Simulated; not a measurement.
# Y2O4Ni2, PBE: a self-consistent calculation at fixed positions

Program: an electronic-structure code (development build), plane waves with its own PAW datasets. The cell is a known structure type with other elements put in, then strained and with its atoms displaced. It was generated, and needn't be a real material.

## Input

Lengths are in Å, energies in eV and positions fractional. Keys for the starting density, mixing and convergence are left out.

```yaml
crystal:
  lattice:
    - [1.72344, 2.917843, 0.006615]
    - [-1.698098, 2.903212, -0.021075]
    - [0.089227, -0.026902, 10.906491]
  atoms:
    - { symbol: "Y", position: [0.013442, 0.972675, 0.003646] }
    - { symbol: "Y", position: [0.010178, 0.006669, 0.505432] }
    - { symbol: O, position: [0.322642, 0.344441, 0.091382] }
    - { symbol: O, position: [0.658429, 0.681308, 0.599004] }
    - { symbol: O, position: [0.351812, 0.305916, 0.402891] }
    - { symbol: O, position: [0.683669, 0.667671, 0.908658] }
    - { symbol: Ni, position: [0.32548, 0.329254, 0.251599] }
    - { symbol: Ni, position: [0.643621, 0.687112, 0.763299] }
kpoints:
  mp_grid: { grid: [6, 6, 2], shift: [0.5, 0.0, 0.0] }
magnetization:
  spin_polarized: false
scf:
  occupations: { method: fermi_dirac }
  lower_state_search: "off"
hamiltonian:
  pseudopotentials: { kind: paw }
  xc: pbe
basis:
  ecutwfc: 420
```

## Result

- Free energy: -21652.6935 eV per cell, -2706.5867 eV per atom (its zero depends on the PAW datasets)
- Energy extrapolated to zero smearing: -21652.5159 eV per cell
- Valence electrons: 82
- k-points at the start of the run: 36
- Spin: not polarised

Electrons near each atom are the smooth valence density's integral over a sphere (radii in Å: Y 1.40, O 0.95, Ni 1.38). The spheres may overlap, only waves up to 11 Å⁻¹ are summed, and the values aren't ionic charges.

| Atom | Electrons |
|---|---|
| Y 1 | 9.36 |
| Y 2 | 9.23 |
| O 3 | 5.86 |
| O 4 | 5.82 |
| O 5 | 5.89 |
| O 6 | 5.98 |
| Ni 7 | 18.61 |
| Ni 8 | 18.77 |

Long-wave Fourier components of the smooth valence density, as its integral over the cell times exp(-iG·r), in electrons:

| h k l | d, Å | Re | Im |
|---|---|---|---|
| 0 0 1 | 10.905 | 1.57 | 0.11 |
| 0 0 2 | 5.453 | -7.45 | 2.04 |
| 0 0 3 | 3.635 | -1.94 | 0.61 |
| 1 0 0 | 2.961 | -13.0 | -1.95 |
| 0 1 0 | 2.938 | -9.38 | 1.31 |
| 1 1 0 | 2.910 | -13.4 | -0.49 |
| 1 0 1 | 2.866 | -30.2 | -1.06 |
| 0 1 -1 | 2.849 | 30.8 | 1.21 |
| 1 0 -1 | 2.849 | 30.8 | 2.69 |
| 0 1 1 | 2.825 | -33.8 | 3.70 |
| 1 1 -1 | 2.816 | -31.0 | -0.75 |
| 1 1 1 | 2.808 | 29.7 | 1.01 |
| 0 0 4 | 2.726 | 22.7 | -5.75 |
| 1 0 2 | 2.615 | 17.5 | -1.17 |

This state isn't known to be the ground state.
